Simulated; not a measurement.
# SmO6C3H3, r2SCAN +U: a self-consistent calculation at fixed positions

Program: an electronic-structure code (development build), plane waves with its own PAW datasets. The cell is strained, with displaced atoms. It was generated, and needn't be a real material.

## Input

Lengths are in Å, energies in eV and positions fractional. Keys for the starting density, mixing and convergence are left out.

```yaml
crystal:
  lattice:
    - [5.412651, 3.126248, 1.379425]
    - [-5.383739, 3.086307, 1.356409]
    - [-0.020134, -6.229747, 1.406932]
  symmetry: { detect: false, time_reversal: true }
  atoms:
    - { symbol: Sm, position: [0.864348, 0.864747, 0.853468] }
    - { symbol: O, position: [0.937953, 0.538552, 0.924733] }
    - { symbol: O, position: [0.962258, 0.953105, 0.545121] }
    - { symbol: O, position: [0.565126, 0.958999, 0.954075] }
    - { symbol: O, position: [0.222058, 0.47885, 0.239561] }
    - { symbol: O, position: [0.292278, 0.285988, 0.538886] }
    - { symbol: O, position: [0.532295, 0.264802, 0.245167] }
    - { symbol: C, position: [0.215875, 0.683917, 0.245529] }
    - { symbol: C, position: [0.203426, 0.21343, 0.663289] }
    - { symbol: C, position: [0.686586, 0.205856, 0.221558] }
    - { symbol: H, position: [0.460484, 0.974636, 0.460182] }
    - { symbol: H, position: [0.479764, 0.464871, 0.983522] }
    - { symbol: H, position: [0.003549, 0.471013, 0.492313] }
kpoints:
  mp_grid: { grid: [5, 5, 5], shift: [0.0, 0.5, 0.0] }
magnetization:
  spin_polarized: false
scf:
  occupations: { method: fermi_dirac }
hamiltonian:
  pseudopotentials: { kind: paw }
  xc: r2scan
  hubbard:
    projectors: all-electron-ortho-atomic
    sites: [{ species: Sm, l: f, u_eff: 6.5 }]
basis:
  ecutwfc: 500
```

## Result

- Free energy: -12466.8701 eV per cell, -958.9900 eV per atom (its zero depends on the PAW datasets)
- Energy extrapolated to zero smearing: -12466.7873 eV per cell
- Valence electrons: 67
- k-points at the start of the run: 63
- Spin: not polarised

Electrons near each atom are the smooth valence density's integral over a sphere (radii in Å: Sm 1.40, O 0.95, C 1.06, H 0.66). The spheres may overlap, only waves up to 11 Å⁻¹ are summed, and the values aren't ionic charges.

| Atom | Electrons |
|---|---|
| Sm 1 | 13.47 |
| O 2 | 5.73 |
| O 3 | 6.07 |
| O 4 | 6.02 |
| O 5 | 5.92 |
| O 6 | 5.94 |
| O 7 | 6.01 |
| C 8 | 4.77 |
| C 9 | 5.66 |
| C 10 | 5.67 |
| H 11 | 0.84 |
| H 12 | 0.73 |
| H 13 | 0.75 |

Eigenvalues of the Hubbard occupation matrices (for one spin):

- Sm 1 4f: 0.00 0.01 0.01 0.01 0.67 1.00 1.00

Long-wave Fourier components of the smooth valence density, as its integral over the cell times exp(-iG·r), in electrons:

| h k l | d, Å | Re | Im |
|---|---|---|---|
| 1 0 -1 | 5.409 | 9.49 | 0.97 |
| 1 -1 0 | 5.398 | 10.0 | 0.11 |
| 0 1 -1 | 5.375 | 11.4 | -0.88 |
| 0 0 1 | 3.798 | 4.92 | 1.61 |
| 1 0 0 | 3.789 | 5.93 | 1.23 |
| 0 1 0 | 3.774 | 4.49 | -1.66 |
| 2 -1 -1 | 3.126 | -5.86 | 1.98 |
| 1 1 -2 | 3.112 | -3.82 | -2.39 |
| 1 -1 1 | 3.108 | -9.00 | 14.5 |
| 1 -2 1 | 3.105 | -5.26 | 0.09 |
| 1 -1 -1 | 3.105 | -10.2 | -13.1 |
| 1 1 -1 | 3.086 | -9.62 | 11.8 |
| 2 0 -2 | 2.705 | 17.6 | 1.25 |
| 2 -2 0 | 2.699 | 17.0 | -0.59 |

This state isn't known to be the ground state.
